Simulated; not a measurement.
# Ba2Sb2Li2, r2SCAN with spin-orbit coupling: a self-consistent calculation at fixed positions

Program: an electronic-structure code (development build), plane waves with its own PAW datasets. The cell matches entry 2200086 of the Crystallography Open Database, at 1.037 times its volume per atom.

## Input

Lengths are in Å, energies in eV and positions fractional. Keys for the starting density, mixing and convergence are left out.

```yaml
crystal:
  lattice:
    - [4.957548, 0.0, 0.0]
    - [-2.478774, 4.293367, 0.0]
    - [0.0, 0.0, 9.123217]
  atoms:
    - { symbol: Ba, position: [0.0, 0.0, 0.0] }
    - { symbol: Ba, position: [0.0, 0.0, 0.5] }
    - { symbol: Sb, position: [0.6667, 0.3333, 0.25] }
    - { symbol: Sb, position: [0.3334, 0.6667, 0.75] }
    - { symbol: Li, position: [0.3333, 0.6667, 0.25] }
    - { symbol: Li, position: [0.6666, 0.3333, 0.75] }
kpoints:
  mp_grid: { grid: [4, 4, 2], shift: [0.0, 0.0, 0.5] }
magnetization:
  noncollinear: true
  spin_orbit: true
scf:
  occupations: { method: fermi_dirac }
hamiltonian:
  pseudopotentials: { kind: paw_fr }
  xc: r2scan
basis:
  ecutwfc: 500
```

## Result

- Free energy: -25295.8898 eV per cell, -4215.9816 eV per atom (its zero depends on the PAW datasets)
- Energy extrapolated to zero smearing: -25295.8895 eV per cell
- Valence electrons: 56
- k-points at the start of the run: 7
- Spin: spinor wavefunctions, with every site's spin moment under 0.01 μB

Electrons near each atom are the smooth valence density's integral over a sphere (radii in Å: Ba 1.40, Sb 1.40, Li 1.40). The spheres may overlap, only waves up to 11 Å⁻¹ are summed, and the values aren't ionic charges.

| Atom | Electrons |
|---|---|
| Ba 1 | 7.33 |
| Ba 2 | 7.33 |
| Sb 3 | 13.21 |
| Sb 4 | 13.21 |
| Li 5 | 2.59 |
| Li 6 | 2.59 |

Long-wave Fourier components of the smooth valence density, as its integral over the cell times exp(-iG·r), in electrons:

| h k l | d, Å | Re | Im |
|---|---|---|---|
| 0 0 2 | 4.562 | -16.4 | 0.00 |
| 0 1 0 | 4.293 | -2.54 | 0.00 |
| 1 0 0 | 4.293 | -2.54 | 0.00 |
| 1 -1 0 | 4.293 | -2.54 | 0.00 |
| 0 1 1 | 3.885 | -15.2 | 0.00 |
| 0 1 -1 | 3.885 | 15.2 | 0.00 |
| 1 0 1 | 3.885 | 15.2 | -0.01 |
| 1 0 -1 | 3.885 | -15.2 | 0.01 |
| 1 -1 1 | 3.885 | -15.2 | 0.01 |
| 1 -1 -1 | 3.885 | 15.2 | -0.01 |
| 0 1 2 | 3.126 | 18.4 | 0.00 |
| 0 1 -2 | 3.126 | 18.4 | 0.00 |
| 1 0 2 | 3.126 | 18.4 | 0.00 |
| 1 0 -2 | 3.126 | 18.4 | 0.00 |

This state isn't known to be the ground state.
